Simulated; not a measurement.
# Re2O4, PBE: a self-consistent calculation at fixed positions

Program: an electronic-structure code (development build), plane waves with its own PAW datasets. The cell is a known structure type with other elements put in, at an estimated volume. It was generated, and needn't be a real material.

## Input

Lengths are in Å, energies in eV and positions fractional. Keys for the starting density, mixing and convergence are left out.

```yaml
crystal:
  lattice:
    - [4.62982538, 0.0, 0.0]
    - [0.0, 4.62982538, 0.0]
    - [0.0, 0.0, 3.04342348]
  atoms:
    - { symbol: Re, position: [0.0, 0.0, 0.0], spin: 3.0 }
    - { symbol: Re, position: [0.5, 0.5, 0.5], spin: 3.0 }
    - { symbol: O, position: [0.304, 0.304, 0.0] }
    - { symbol: O, position: [0.696, 0.696, 0.0] }
    - { symbol: O, position: [0.804, 0.196, 0.5] }
    - { symbol: O, position: [0.196, 0.804, 0.5] }
kpoints:
  mp_grid: { grid: [4, 4, 6], shift: [0.0, 0.0, 0.5] }
magnetization:
  spin_polarized: true
scf:
  occupations: { method: fermi_dirac, width: 0.0196 }
hamiltonian:
  pseudopotentials: { kind: paw }
  xc: pbe
basis:
  ecutwfc: 420
```

## Result

- Free energy: -24003.1693 eV per cell, -4000.5282 eV per atom (its zero depends on the PAW datasets)
- Energy extrapolated to zero smearing: -24003.1682 eV per cell
- Valence electrons: 54
- k-points at the start of the run: 48 (the crystal's symmetry wasn't imposed)
- Spin: collinear
- Total spin moment of the cell: about 0.0 μB

Electrons near each atom are the smooth valence density's integral over a sphere (radii in Å: Re 1.40, O 0.95). The spheres may overlap, only waves up to 11 Å⁻¹ are summed, and the values aren't ionic charges. The spin moments are the program's own, from other spheres that don't overlap.

| Atom | Electrons | Spin moment, μB |
|---|---|---|
| Re 1 | 14.29 | -0.82 |
| Re 2 | 14.29 | 0.82 |
| O 3 | 5.83 | 0.04 |
| O 4 | 5.83 | 0.04 |
| O 5 | 5.83 | -0.04 |
| O 6 | 5.83 | -0.04 |

Long-wave Fourier components of the smooth valence density, as its integral over the cell times exp(-iG·r), in electrons:

| h k l | d, Å | Re | Im |
|---|---|---|---|
| 1 1 0 | 3.274 | 19.6 | 0.00 |
| 1 -1 0 | 3.274 | 19.6 | 0.00 |
| 0 1 1 | 2.543 | 8.23 | 0.00 |
| 0 1 -1 | 2.543 | 8.23 | 0.00 |
| 1 0 1 | 2.543 | 8.23 | 0.00 |
| 1 0 -1 | 2.543 | 8.23 | 0.00 |
| 0 2 0 | 2.315 | 0.67 | 0.00 |
| 2 0 0 | 2.315 | 0.67 | 0.00 |
| 1 1 1 | 2.229 | -12.2 | 0.00 |
| 1 1 -1 | 2.229 | -12.2 | 0.00 |
| 1 -1 1 | 2.229 | 12.2 | 0.00 |
| 1 -1 -1 | 2.229 | 12.2 | 0.00 |
| 1 2 0 | 2.071 | 7.55 | 0.00 |
| 1 -2 0 | 2.071 | -7.55 | 0.00 |

This state isn't known to be the ground state.
